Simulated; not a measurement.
# Tb2Mn4Si4, PBE +U: a self-consistent calculation at fixed positions

Program: an electronic-structure code (development build), plane waves with its own PAW datasets. The cell is a known structure type with other elements put in, at an estimated volume. It was generated, and needn't be a real material.

## Input

Lengths are in Å, energies in eV and positions fractional. Keys for the starting density, mixing and convergence are left out.

```yaml
crystal:
  lattice:
    - [3.97825147, 3.97825147, 0.0]
    - [-3.97825147, 3.97825147, 0.0]
    - [1.98912573, 1.98912573, -5.21573042]
  atoms:
    - { symbol: Tb, position: [0.0, 0.0, 0.0], spin: 6.0 }
    - { symbol: Tb, position: [0.5, 0.5, 0.0], spin: 6.0 }
    - { symbol: Mn, position: [0.0, 0.75, 0.5], spin: 4.5 }
    - { symbol: Mn, position: [0.5, 0.25, 0.5], spin: 4.5 }
    - { symbol: Mn, position: [0.0, 0.25, 0.5], spin: 4.5 }
    - { symbol: Mn, position: [0.5, 0.75, 0.5], spin: 4.5 }
    - { symbol: Si, position: [0.3797, 0.0, 0.2406] }
    - { symbol: Si, position: [0.8797, 0.5, 0.2406] }
    - { symbol: Si, position: [0.1203, 0.5, 0.7594] }
    - { symbol: Si, position: [0.6203, 0.0, 0.7594] }
kpoints:
  mp_grid: { grid: [4, 3, 4], shift: [0.0, 0.0, 0.0] }
magnetization:
  spin_polarized: true
scf:
  occupations: { method: fermi_dirac }
hamiltonian:
  pseudopotentials: { kind: paw }
  xc: pbe
  hubbard:
    projectors: all-electron-ortho-atomic
    sites: [{ species: Tb, l: f, u: 6.91, j: 0.87 }]
basis:
  ecutwfc: 420
```

## Result

- Free energy: -38031.4058 eV per cell, -3803.1406 eV per atom (its zero depends on the PAW datasets)
- Energy extrapolated to zero smearing: -38031.3082 eV per cell
- Valence electrons: 114
- k-points at the start of the run: 26 (the crystal's symmetry wasn't imposed)
- Spin: collinear
- Total spin moment of the cell: about 4.5 μB

Electrons near each atom are the smooth valence density's integral over a sphere (radii in Å: Tb 1.40, Mn 1.40, Si 1.40). The spheres may overlap, only waves up to 11 Å⁻¹ are summed, and the values aren't ionic charges. The spin moments are the program's own, from other spheres that don't overlap.

| Atom | Electrons | Spin moment, μB |
|---|---|---|
| Tb 1 | 16.70 | 6.12 |
| Tb 2 | 16.70 | 6.12 |
| Mn 3 | 14.69 | -1.98 |
| Mn 4 | 14.69 | -1.98 |
| Mn 5 | 14.69 | -1.98 |
| Mn 6 | 14.69 | -1.98 |
| Si 7 | 3.70 | 0.06 |
| Si 8 | 3.70 | 0.06 |
| Si 9 | 3.70 | 0.06 |
| Si 10 | 3.70 | 0.06 |

Long-wave Fourier components of the smooth valence density, as its integral over the cell times exp(-iG·r), in electrons:

| h k l | d, Å | Re | Im |
|---|---|---|---|
| 0 0 1 | 5.216 | -20.8 | 0.00 |
| 1 -1 0 | 3.717 | 21.4 | 0.00 |
| 1 1 0 | 3.717 | 21.4 | 0.00 |
| 1 -1 1 | 3.717 | 21.4 | 0.00 |
| 1 1 1 | 3.717 | 21.4 | 0.00 |
| 0 2 0 | 2.813 | -14.6 | 0.00 |
| 2 0 1 | 2.813 | -14.6 | 0.00 |
| 1 1 -1 | 2.618 | 22.2 | 0.00 |
| 1 -1 -1 | 2.618 | 22.2 | 0.00 |
| 1 -1 2 | 2.618 | 22.2 | 0.00 |
| 1 1 2 | 2.618 | 22.2 | 0.00 |
| 0 0 2 | 2.608 | 55.2 | 0.00 |
| 2 0 0 | 2.476 | 55.6 | 0.00 |
| 0 2 1 | 2.476 | 55.6 | 0.00 |

This state isn't known to be the ground state. An open f shell has many self-consistent states, and a run often ends in a higher one.
